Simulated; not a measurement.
# Br4Rb2Re2Pd, a composed functional: a self-consistent calculation at fixed positions

Program: an electronic-structure code (development build), plane waves with its own PAW datasets. The cell is a known structure type with other elements put in, at an estimated volume. It was generated, and needn't be a real material.

## Input

Lengths are in Å, energies in eV and positions fractional. Keys for the starting density, mixing and convergence are left out.

```yaml
crystal:
  lattice:
    - [-3.930129, 3.930129, 4.216597]
    - [3.930129, -3.930129, 4.216597]
    - [3.930129, 3.930129, -4.216597]
  atoms:
    - { symbol: Br, position: [0.2043, 0.2043, 0.4086] }
    - { symbol: Br, position: [0.2043, 0.7957, 0.0] }
    - { symbol: Br, position: [0.7957, 0.7957, 0.5914] }
    - { symbol: Br, position: [0.7957, 0.2043, 0.0] }
    - { symbol: Rb, position: [0.25, 0.75, 0.5] }
    - { symbol: Rb, position: [0.75, 0.25, 0.5] }
    - { symbol: Re, position: [0.3473, 0.3473, 0.0] }
    - { symbol: Re, position: [0.6527, 0.6527, 0.0] }
    - { symbol: Pd, position: [0.0, 0.0, 0.0] }
kpoints:
  mp_grid: { grid: [3, 3, 3], shift: [0.0, 0.0, 0.0] }
magnetization:
  spin_polarized: false
scf:
  occupations: { method: fermi_dirac }
  lower_state_search: "off"
hamiltonian:
  pseudopotentials: { kind: paw }
  xc: { exchange: r2scan, correlation: pbe }
basis:
  ecutwfc: 500
```

## Result

- Free energy: -46462.0025 eV per cell, -5162.4447 eV per atom (its zero depends on the PAW datasets)
- Energy extrapolated to zero smearing: -46461.9021 eV per cell
- Valence electrons: 94
- k-points at the start of the run: 6
- Spin: not polarised

Electrons near each atom are the smooth valence density's integral over a sphere (radii in Å: Br 1.40, Rb 1.40, Re 1.40, Pd 1.40). The spheres may overlap, only waves up to 11 Å⁻¹ are summed, and the values aren't ionic charges.

| Atom | Electrons |
|---|---|
| Br 1 | 6.28 |
| Br 2 | 6.28 |
| Br 3 | 6.28 |
| Br 4 | 6.28 |
| Rb 5 | 7.47 |
| Rb 6 | 7.47 |
| Re 7 | 13.17 |
| Re 8 | 13.17 |
| Pd 9 | 17.98 |

Long-wave Fourier components of the smooth valence density, as its integral over the cell times exp(-iG·r), in electrons:

| h k l | d, Å | Re | Im |
|---|---|---|---|
| 0 1 0 | 5.750 | 7.51 | 0.00 |
| 0 1 -1 | 5.750 | 7.51 | 0.00 |
| 1 0 0 | 5.750 | 7.51 | 0.00 |
| 1 0 -1 | 5.750 | 7.51 | 0.00 |
| 0 0 1 | 5.558 | 28.3 | 0.00 |
| 1 -1 0 | 5.558 | 28.3 | 0.00 |
| 1 1 -1 | 4.217 | 13.6 | 0.00 |
| 1 -1 1 | 3.930 | 31.2 | 0.00 |
| 1 -1 -1 | 3.930 | 31.2 | 0.00 |
| 0 2 -1 | 3.359 | 17.2 | 0.00 |
| 1 1 -2 | 3.359 | 17.2 | 0.00 |
| 1 1 0 | 3.359 | 17.2 | 0.00 |
| 2 0 -1 | 3.359 | 17.2 | 0.00 |
| 1 -2 0 | 3.245 | -1.11 | 0.00 |

This state isn't known to be the ground state.
